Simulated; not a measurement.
# F8Au2La2Ti2, PBE: a self-consistent calculation at fixed positions

Program: an electronic-structure code (development build), plane waves with its own PAW datasets. The cell is a known structure type with other elements put in, then strained and with its atoms displaced. It was generated, and needn't be a real material.

## Input

Lengths are in Å, energies in eV and positions fractional. Keys for the starting density, mixing and convergence are left out.

```yaml
crystal:
  lattice:
    - [3.832094, -0.01718, -0.015359]
    - [-0.01718, 3.853731, -0.004268]
    - [-0.054413, -0.015121, 13.597186]
  atoms:
    - { symbol: F, position: [0.983655, 0.992903, 0.234029] }
    - { symbol: F, position: [0.515227, 0.503579, 0.236547] }
    - { symbol: F, position: [0.515629, 0.504354, 0.752646] }
    - { symbol: F, position: [0.002772, 0.997636, 0.757015] }
    - { symbol: Au, position: [0.993505, 0.477926, 0.581662] }
    - { symbol: Au, position: [0.476202, 0.009655, 0.422886] }
    - { symbol: La, position: [0.006694, 0.473793, 0.895769] }
    - { symbol: La, position: [0.478564, 0.982138, 0.107682] }
    - { symbol: Ti, position: [0.998583, 0.501244, 0.271316] }
    - { symbol: Ti, position: [0.513497, 0.005643, 0.715166] }
    - { symbol: F, position: [0.994282, 0.492122, 0.070813] }
    - { symbol: F, position: [0.482486, 0.989203, 0.921226] }
    - { symbol: F, position: [0.999642, 0.496033, 0.397013] }
    - { symbol: F, position: [0.500365, 0.98617, 0.59306] }
kpoints:
  mp_grid: { grid: [5, 5, 2], shift: [0.5, 0.0, 0.0] }
magnetization:
  spin_polarized: false
scf:
  occupations: { method: fermi_dirac }
  lower_state_search: "off"
hamiltonian:
  pseudopotentials: { kind: paw }
  xc: pbe
basis:
  ecutwfc: 420
```

## Result

- Free energy: -50269.7200 eV per cell, -3590.6943 eV per atom (its zero depends on the PAW datasets)
- Energy extrapolated to zero smearing: -50269.5179 eV per cell
- Valence electrons: 140
- k-points at the start of the run: 26
- Spin: not polarised

Electrons near each atom are the smooth valence density's integral over a sphere (radii in Å: F 0.96, Au 1.40, La 1.40, Ti 1.40). The spheres may overlap, only waves up to 11 Å⁻¹ are summed, and the values aren't ionic charges.

| Atom | Electrons |
|---|---|
| F 1 | 6.80 |
| F 2 | 6.80 |
| F 3 | 6.78 |
| F 4 | 6.78 |
| Au 5 | 17.74 |
| Au 6 | 17.71 |
| La 7 | 8.28 |
| La 8 | 8.31 |
| Ti 9 | 12.14 |
| Ti 10 | 12.23 |
| F 11 | 6.70 |
| F 12 | 6.69 |
| F 13 | 6.75 |
| F 14 | 6.80 |

Long-wave Fourier components of the smooth valence density, as its integral over the cell times exp(-iG·r), in electrons:

| h k l | d, Å | Re | Im |
|---|---|---|---|
| 0 0 1 | 13.597 | -17.7 | 0.12 |
| 0 0 2 | 6.798 | -10.9 | -3.27 |
| 0 0 3 | 4.532 | 2.77 | 1.51 |
| 0 1 0 | 3.854 | 0.06 | -2.21 |
| 1 0 0 | 3.832 | 0.32 | -0.49 |
| 0 1 -1 | 3.710 | -2.38 | -6.61 |
| 0 1 1 | 3.705 | 0.25 | 10.7 |
| 1 0 -1 | 3.696 | 2.54 | 8.67 |
| 1 0 1 | 3.680 | 0.35 | -8.49 |
| 0 0 4 | 3.399 | 2.12 | 4.41 |
| 0 1 -2 | 3.356 | 0.83 | -7.27 |
| 1 0 -2 | 3.350 | -3.72 | 1.85 |
| 0 1 2 | 3.349 | 1.59 | 3.93 |
| 1 0 2 | 3.327 | 1.72 | -8.70 |

This state isn't known to be the ground state.
